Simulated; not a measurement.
# PbI2, PBE: a self-consistent calculation at fixed positions

Program: an electronic-structure code (development build), plane waves with its own PAW datasets. The cell matches entry 9009114 of the Crystallography Open Database, at 1.040 times its volume per atom.

## Input

Lengths are in Å, energies in eV and positions fractional. Keys for the starting density, mixing and convergence are left out.

```yaml
crystal:
  lattice:
    - [4.61535467, 0.0, 0.0]
    - [-2.30767733, 3.99701873, 0.0]
    - [0.0, 0.0, 7.06944666]
  atoms:
    - { symbol: Pb, position: [0.0, 0.0, 0.0], spin: 0.3333 }
    - { symbol: I, position: [0.33333, 0.66667, 0.265], spin: 0.3333 }
    - { symbol: I, position: [0.66667, 0.33333, 0.735], spin: 0.3333 }
kpoints:
  mp_grid: { grid: [5, 5, 3], shift: [0.0, 0.0, 0.0] }
magnetization:
  spin_polarized: true
scf:
  occupations: { method: fermi_dirac, width: 0.022 }
hamiltonian:
  pseudopotentials: { kind: paw }
  xc: pbe
basis:
  ecutwfc: 420
total_charge: -1.0
```

## Result

- Free energy: -26926.6571 eV per cell, -8975.5524 eV per atom (its zero depends on the PAW datasets)
- Energy extrapolated to zero smearing: -26926.6539 eV per cell
- Valence electrons: 49
- k-points at the start of the run: 12
- Spin: collinear, with every site's spin moment under 0.01 μB

Electrons near each atom are the smooth valence density's integral over a sphere (radii in Å: Pb 1.40, I 1.40). The spheres may overlap, only waves up to 11 Å⁻¹ are summed, and the values aren't ionic charges.

| Atom | Electrons |
|---|---|
| Pb 1 | 11.99 |
| I 2 | 15.16 |
| I 3 | 15.16 |

Long-wave Fourier components of the smooth valence density, as its integral over the cell times exp(-iG·r), in electrons:

| h k l | d, Å | Re | Im |
|---|---|---|---|
| 0 0 1 | 7.069 | 9.31 | 0.00 |
| 0 1 0 | 3.997 | -2.91 | 0.00 |
| 1 0 0 | 3.997 | -2.91 | 0.00 |
| 1 -1 0 | 3.997 | -2.91 | 0.00 |
| 0 0 2 | 3.535 | -14.0 | 0.00 |
| 0 1 1 | 3.479 | 29.2 | 0.00 |
| 0 1 -1 | 3.479 | -10.0 | 0.00 |
| 1 -1 1 | 3.479 | 29.2 | 0.00 |
| 1 -1 -1 | 3.479 | -10.0 | 0.00 |
| 1 0 1 | 3.479 | -10.0 | 0.00 |
| 1 0 -1 | 3.479 | 29.2 | 0.00 |
| 0 1 2 | 2.648 | 12.5 | 0.00 |
| 0 1 -2 | 2.648 | 18.2 | 0.00 |
| 1 -1 2 | 2.648 | 12.5 | 0.00 |

This state isn't known to be the ground state.
